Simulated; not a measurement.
# O2Ag4TeClCu3S3, r2SCAN: a self-consistent calculation at fixed positions

Program: an electronic-structure code (development build), plane waves with its own PAW datasets. The cell is a stack of two films. It was generated, and needn't be a real material.

## Input

Lengths are in Å, energies in eV and positions fractional. Keys for the starting density, mixing and convergence are left out.

```yaml
crystal:
  lattice:
    - [5.994378, -0.090192, 0.040633]
    - [-0.342951, 5.29269, 0.014842]
    - [0.062874, 0.030817, 9.647348]
  atoms:
    - { symbol: O, position: [0.137434, 0.224471, 0.074638] }
    - { symbol: O, position: [0.630078, 0.715311, 0.106213] }
    - { symbol: Ag, position: [0.103489, 0.501193, 0.268517] }
    - { symbol: Ag, position: [0.899528, 0.028064, 0.100131] }
    - { symbol: Ag, position: [0.38474, 0.987822, 0.101391] }
    - { symbol: Ag, position: [0.622796, 0.484544, 0.273962] }
    - { symbol: Te, position: [0.61984, 0.514218, 0.868522] }
    - { symbol: Cl, position: [0.885656, 0.243055, 0.526448] }
    - { symbol: Cu, position: [0.183402, 0.96209, 0.860876] }
    - { symbol: Cu, position: [0.095634, 0.587568, 0.635289] }
    - { symbol: Cu, position: [0.521576, 0.002651, 0.608553] }
    - { symbol: S, position: [0.271804, 0.862331, 0.454218] }
    - { symbol: S, position: [0.314976, 0.303979, 0.746598] }
    - { symbol: S, position: [0.818146, 0.820789, 0.721184] }
kpoints:
  mp_grid: { grid: [3, 4, 2], shift: [0.5, 0.5, 0.5] }
magnetization:
  spin_polarized: false
scf:
  occupations: { method: gaussian, width: 0.0841 }
  lower_state_search: "off"
hamiltonian:
  pseudopotentials: { kind: paw }
  xc: r2scan
basis:
  ecutwfc: 500
```

## Result

- Free energy: -62235.3495 eV per cell, -4445.3821 eV per atom (its zero depends on the PAW datasets)
- Energy extrapolated to zero smearing: -62235.3458 eV per cell
- Valence electrons: 186
- k-points at the start of the run: 12
- Spin: not polarised

Electrons near each atom are the smooth valence density's integral over a sphere (radii in Å: O 0.95, Ag 1.40, Te 1.40, Cl 1.28, Cu 1.40, S 1.32). The spheres may overlap, only waves up to 11 Å⁻¹ are summed, and the values aren't ionic charges.

| Atom | Electrons |
|---|---|
| O 1 | 5.77 |
| O 2 | 5.58 |
| Ag 3 | 17.82 |
| Ag 4 | 18.69 |
| Ag 5 | 18.14 |
| Ag 6 | 17.96 |
| Te 7 | 14.00 |
| Cl 8 | 6.22 |
| Cu 9 | 18.33 |
| Cu 10 | 18.51 |
| Cu 11 | 18.48 |
| S 12 | 5.21 |
| S 13 | 5.44 |
| S 14 | 5.36 |

Long-wave Fourier components of the smooth valence density, as its integral over the cell times exp(-iG·r), in electrons:

| h k l | d, Å | Re | Im |
|---|---|---|---|
| 0 0 1 | 9.646 | 16.8 | -2.70 |
| 1 0 0 | 5.976 | 0.38 | -15.3 |
| 0 1 0 | 5.287 | 9.49 | 8.49 |
| 1 0 1 | 5.111 | 10.2 | -3.28 |
| 1 0 -1 | 5.049 | -11.3 | 0.36 |
| 0 0 2 | 4.823 | -18.8 | -36.9 |
| 0 1 1 | 4.649 | 14.9 | 13.4 |
| 0 1 -1 | 4.623 | 34.1 | -18.5 |
| 1 -1 0 | 4.126 | -14.1 | -14.2 |
| 1 1 0 | 3.812 | -7.76 | -17.1 |
| 1 -1 1 | 3.800 | 57.0 | -19.1 |
| 1 -1 -1 | 3.788 | 25.7 | -4.56 |
| 1 0 2 | 3.779 | 0.01 | -0.54 |
| 1 0 -2 | 3.728 | -4.68 | 2.33 |

This state isn't known to be the ground state.
